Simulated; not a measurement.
# Y2Ge2K2S8, a composed functional: a self-consistent calculation at fixed positions

Program: an electronic-structure code (development build), plane waves with its own PAW datasets. The cell is a known structure type with other elements put in, at an estimated volume, with no exact symmetry. It was generated, and needn't be a real material.

## Input

Lengths are in Å, energies in eV and positions fractional. Keys for the starting density, mixing and convergence are left out.

```yaml
crystal:
  lattice:
    - [6.4382078, -0.0058051, 0.00718808]
    - [-0.00599754, 6.58480411, 0.0257341]
    - [-2.66634727, 0.03413764, 8.06072227]
  atoms:
    - { symbol: "Y", position: [0.238954, 0.489595, 0.548248] }
    - { symbol: "Y", position: [0.791329, 0.98191, 0.458163] }
    - { symbol: Ge, position: [0.78105, 0.48909, 0.671238] }
    - { symbol: Ge, position: [0.222441, 0.014777, 0.322946] }
    - { symbol: K, position: [0.247155, 0.505192, 0.065986] }
    - { symbol: K, position: [0.727445, 0.001929, 0.935377] }
    - { symbol: S, position: [0.592741, 0.510857, 0.843875] }
    - { symbol: S, position: [0.416832, 0.034161, 0.172396] }
    - { symbol: S, position: [0.019187, 0.769244, 0.697585] }
    - { symbol: S, position: [0.936054, 0.272814, 0.271176] }
    - { symbol: S, position: [0.986685, 0.232496, 0.692798] }
    - { symbol: S, position: [0.005982, 0.738507, 0.304399] }
    - { symbol: S, position: [0.570576, 0.602044, 0.40649] }
    - { symbol: S, position: [0.425643, 0.095221, 0.57071] }
kpoints:
  mp_grid: { grid: [3, 3, 3], shift: [0.0, 0.0, 0.0] }
magnetization:
  spin_polarized: false
scf:
  occupations: { method: fermi_dirac }
  lower_state_search: "off"
hamiltonian:
  pseudopotentials: { kind: paw }
  xc: { exchange: { b88: 0.69, slater: 0.31 }, correlation: lyp }
basis:
  ecutwfc: 420
```

## Result

- Free energy: -26340.0549 eV per cell, -1881.4325 eV per atom (its zero depends on the PAW datasets)
- Energy extrapolated to zero smearing: -26340.0548 eV per cell
- Valence electrons: 116
- k-points at the start of the run: 14
- Spin: not polarised

Electrons near each atom are the smooth valence density's integral over a sphere (radii in Å: Y 1.40, Ge 1.40, K 1.40, S 1.32). The spheres may overlap, only waves up to 11 Å⁻¹ are summed, and the values aren't ionic charges.

| Atom | Electrons |
|---|---|
| Y 1 | 8.80 |
| Y 2 | 8.96 |
| Ge 3 | 13.39 |
| Ge 4 | 13.52 |
| K 5 | 7.82 |
| K 6 | 7.81 |
| S 7 | 5.36 |
| S 8 | 5.49 |
| S 9 | 5.42 |
| S 10 | 5.30 |
| S 11 | 5.52 |
| S 12 | 5.42 |
| S 13 | 5.33 |
| S 14 | 5.44 |

Long-wave Fourier components of the smooth valence density, as the integral over the cell of the density times exp(-iG·r), in electrons:

| h k l | d, Å | Re | Im |
|---|---|---|---|
| 0 0 1 | 8.063 | -25.6 | -1.22 |
| 0 1 0 | 6.585 | 0.08 | -1.97 |
| 1 0 0 | 6.115 | 8.49 | 1.37 |
| 1 0 -1 | 5.829 | 15.3 | -0.15 |
| 0 1 1 | 5.120 | 0.82 | -22.5 |
| 0 1 -1 | 5.081 | -2.03 | 21.6 |
| 1 1 0 | 4.482 | -1.32 | -1.79 |
| 1 -1 0 | 4.479 | 1.47 | -3.03 |
| 1 -1 -1 | 4.375 | -4.78 | 10.2 |
| 1 1 -1 | 4.354 | 2.70 | 6.98 |
| 1 0 1 | 4.271 | -27.8 | 0.33 |
| 0 0 2 | 4.032 | -5.08 | -1.46 |
| 1 0 -2 | 3.988 | -8.11 | 2.11 |
| 1 1 1 | 3.591 | -0.74 | 8.67 |

This state isn't known to be the ground state.
